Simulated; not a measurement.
# Rb, a composed functional: a self-consistent calculation at fixed positions

Program: an electronic-structure code (development build), plane waves with its own PAW datasets. The cell matches entry 9012878 of the Crystallography Open Database, at 0.973 times its volume per atom.

## Input

Lengths are in Å, energies in eV and positions fractional. Keys for the starting density, mixing and convergence are left out.

```yaml
crystal:
  lattice:
    - [-2.78209557, 2.78209557, 2.78209557]
    - [2.78209557, -2.78209557, 2.78209557]
    - [2.78209557, 2.78209557, -2.78209557]
  atoms:
    - { symbol: Rb, position: [0.0, 0.0, 0.0] }
kpoints:
  mp_grid: { grid: [5, 5, 5], shift: [0.5, 0.5, 0.5] }
magnetization:
  spin_polarized: false
scf:
  occupations: { method: fermi_dirac, width: 0.118 }
  lower_state_search: "off"
hamiltonian:
  pseudopotentials: { kind: paw }
  xc: { exchange: r2scan, correlation: pbe }
basis:
  ecutwfc: 500
```

## Result

- Free energy: -3277.5803 eV per cell, -3277.5803 eV per atom (its zero depends on the PAW datasets)
- Energy extrapolated to zero smearing: -3277.5559 eV per cell
- Valence electrons: 9
- k-points at the start of the run: 10
- Spin: not polarised

Electrons near each atom are the smooth valence density's integral over a sphere (radii in Å: Rb 1.40). The spheres may overlap, only waves up to 11 Å⁻¹ are summed, and the values aren't ionic charges.

| Atom | Electrons |
|---|---|
| Rb 1 | 7.45 |

Long-wave Fourier components of the smooth valence density, as its integral over the cell times exp(-iG·r), in electrons:

| h k l | d, Å | Re | Im |
|---|---|---|---|
| 0 0 1 | 3.934 | 5.44 | 0.00 |
| 0 1 0 | 3.934 | 5.44 | 0.00 |
| 0 1 -1 | 3.934 | 5.44 | 0.00 |
| 1 0 0 | 3.934 | 5.44 | 0.00 |
| 1 0 -1 | 3.934 | 5.44 | 0.00 |
| 1 -1 0 | 3.934 | 5.44 | 0.00 |
| 1 1 -1 | 2.782 | 3.81 | 0.00 |
| 1 -1 1 | 2.782 | 3.81 | 0.00 |
| 1 -1 -1 | 2.782 | 3.81 | 0.00 |
| 0 1 1 | 2.272 | 2.61 | 0.00 |
| 0 1 -2 | 2.272 | 2.61 | 0.00 |
| 0 2 -1 | 2.272 | 2.61 | 0.00 |
| 1 0 1 | 2.272 | 2.61 | 0.00 |
| 1 0 -2 | 2.272 | 2.61 | 0.00 |

This state isn't known to be the ground state.
